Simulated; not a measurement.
# DyTe, PBE +U: a self-consistent calculation at fixed positions

Program: an electronic-structure code (development build), plane waves with its own PAW datasets. The cell is a known structure type with other elements put in, at an estimated volume. It was generated, and needn't be a real material.

## Input

Lengths are in Å, energies in eV and positions fractional. Keys for the starting density, mixing and convergence are left out.

```yaml
crystal:
  lattice:
    - [0.0, 3.16429639, 3.16429639]
    - [3.16429639, 0.0, 3.16429639]
    - [3.16429639, 3.16429639, 0.0]
  symmetry: { detect: false, time_reversal: true }
  atoms:
    - { symbol: Dy, position: [0.0, 0.0, 0.0], spin: 4.0 }
    - { symbol: Te, position: [0.5, 0.5, 0.5] }
kpoints:
  mp_grid: { grid: [5, 5, 5], shift: [0.0, 0.0, 0.0] }
magnetization:
  spin_polarized: true
scf:
  occupations: { method: fermi_dirac, width: 0.0387 }
hamiltonian:
  pseudopotentials: { kind: paw }
  xc: pbe
  hubbard:
    projectors: all-electron-ortho-atomic
    sites: [{ species: Dy, l: f, u_eff: 6.26 }]
basis:
  ecutwfc: 420
```

## Result

- Free energy: -17587.7377 eV per cell, -8793.8689 eV per atom (its zero depends on the PAW datasets)
- Energy extrapolated to zero smearing: -17587.7364 eV per cell
- Valence electrons: 36
- k-points at the start of the run: 63
- Spin: collinear
- Total spin moment of the cell: about 4.0 μB

Electrons near each atom are the smooth valence density's integral over a sphere (radii in Å: Dy 1.40, Te 1.40). The spheres may overlap, only waves up to 11 Å⁻¹ are summed, and the values aren't ionic charges. The spin moments are the program's own, from other spheres that don't overlap.

| Atom | Electrons | Spin moment, μB |
|---|---|---|
| Dy 1 | 17.93 | 4.04 |
| Te 2 | 14.31 | -0.03 |

Eigenvalues of the Hubbard occupation matrices (spin up; spin down):

- Dy 1 4f: 0.99 1.00 1.00 1.00 1.00 1.00 1.00; 0.00 0.00 0.00 0.00 0.97 0.99 0.99

Long-wave Fourier components of the smooth valence density, as its integral over the cell times exp(-iG·r), in electrons:

| h k l | d, Å | Re | Im |
|---|---|---|---|
| 0 1 0 | 3.654 | 3.37 | 0.00 |
| 1 0 0 | 3.654 | 3.37 | 0.00 |
| 1 1 1 | 3.654 | 3.38 | 0.00 |
| 0 0 1 | 3.654 | 3.38 | 0.00 |
| 0 1 1 | 3.164 | 23.1 | 0.00 |
| 1 0 1 | 3.164 | 23.1 | 0.00 |
| 1 1 0 | 3.164 | 23.1 | 0.00 |
| 1 1 2 | 2.237 | 16.9 | 0.00 |
| 1 2 1 | 2.237 | 16.9 | 0.00 |
| 1 -1 0 | 2.237 | 16.9 | 0.00 |
| 2 1 1 | 2.237 | 16.9 | 0.00 |
| 0 1 -1 | 2.237 | 16.9 | 0.00 |
| 1 0 -1 | 2.237 | 16.9 | 0.00 |
| 0 2 1 | 1.908 | 2.79 | 0.00 |

This state isn't known to be the ground state. An open f shell has many self-consistent states, and a run often ends in a higher one.
